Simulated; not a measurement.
# LaBIn2Ru2, PBE +U with spin-orbit coupling: a self-consistent calculation at fixed positions

Program: an electronic-structure code (development build), plane waves with its own PAW datasets. The cell is a known structure type with other elements put in, then strained and with its atoms displaced. It was generated, and needn't be a real material.

## Input

Lengths are in Å, energies in eV and positions fractional. Keys for the starting density, mixing and convergence are left out.

```yaml
crystal:
  lattice:
    - [4.45852, -0.062293, 0.02375]
    - [-0.062293, 4.520932, 0.049222]
    - [0.031934, 0.066182, 6.291433]
  atoms:
    - { symbol: La, position: [0.006041, 0.99596, 0.514097] }
    - { symbol: B, position: [0.008342, 0.010796, 0.002472] }
    - { symbol: In, position: [0.512538, 0.503265, 0.258145] }
    - { symbol: In, position: [0.508979, 0.491844, 0.756668] }
    - { symbol: Ru, position: [0.99369, 0.498388, 0.000582], spin: 2, spin_axis: [0.00508, 0.01052, 0.99993] }
    - { symbol: Ru, position: [0.498162, 0.005694, 0.007929], spin: 2, spin_axis: [0.00508, 0.01052, 0.99993] }
kpoints:
  mp_grid: { grid: [4, 4, 3], shift: [0.0, 0.0, 0.0] }
magnetization:
  noncollinear: true
  spin_orbit: true
scf:
  occupations: { method: gaussian, width: 0.0823 }
hamiltonian:
  pseudopotentials: { kind: paw_fr }
  xc: pbe
  hubbard:
    projectors: all-electron-ortho-atomic
    sites: [{ species: Ru, l: d, u_eff: 2.37 }]
basis:
  ecutwfc: 420
```

## Result

- Free energy: -29368.5175 eV per cell, -4894.7529 eV per atom (its zero depends on the PAW datasets)
- Energy extrapolated to zero smearing: -29368.5135 eV per cell
- Valence electrons: 72
- k-points at the start of the run: 48
- Spin: spinor wavefunctions, with every site's spin moment under 0.01 μB

Electrons near each atom are the smooth valence density's integral over a sphere (radii in Å: La 1.40, B 1.15, In 1.40, Ru 1.40). The spheres may overlap, only waves up to 11 Å⁻¹ are summed, and the values aren't ionic charges.

| Atom | Electrons |
|---|---|
| La 1 | 8.08 |
| B 2 | 2.67 |
| In 3 | 11.59 |
| In 4 | 11.62 |
| Ru 5 | 15.16 |
| Ru 6 | 15.16 |

Eigenvalues of the Hubbard occupation matrices (spin and orbital together):

- Ru 5 4d: 0.58 0.58 0.71 0.71 0.78 0.78 0.81 0.81 0.86 0.86
- Ru 6 4d: 0.59 0.59 0.71 0.71 0.78 0.78 0.80 0.80 0.86 0.86

Long-wave Fourier components of the smooth valence density, as its integral over the cell times exp(-iG·r), in electrons:

| h k l | d, Å | Re | Im |
|---|---|---|---|
| 0 0 1 | 6.290 | 22.5 | -0.05 |
| 0 1 0 | 4.519 | -11.2 | -0.86 |
| 1 0 0 | 4.457 | -11.1 | 1.33 |
| 0 1 1 | 3.708 | -2.90 | -0.90 |
| 1 0 1 | 3.655 | -3.19 | 1.37 |
| 0 1 -1 | 3.633 | -3.99 | -0.72 |
| 1 0 -1 | 3.618 | -3.55 | -0.54 |
| 1 -1 0 | 3.219 | 1.20 | -2.39 |
| 0 0 2 | 3.145 | 9.84 | -0.40 |
| 1 1 0 | 3.130 | 1.09 | -1.32 |
| 1 -1 -1 | 2.874 | -21.5 | -1.26 |
| 1 -1 1 | 2.856 | -20.6 | 0.28 |
| 1 1 1 | 2.828 | -21.4 | 0.50 |
| 1 1 -1 | 2.777 | -19.6 | -1.11 |

This state isn't known to be the ground state.
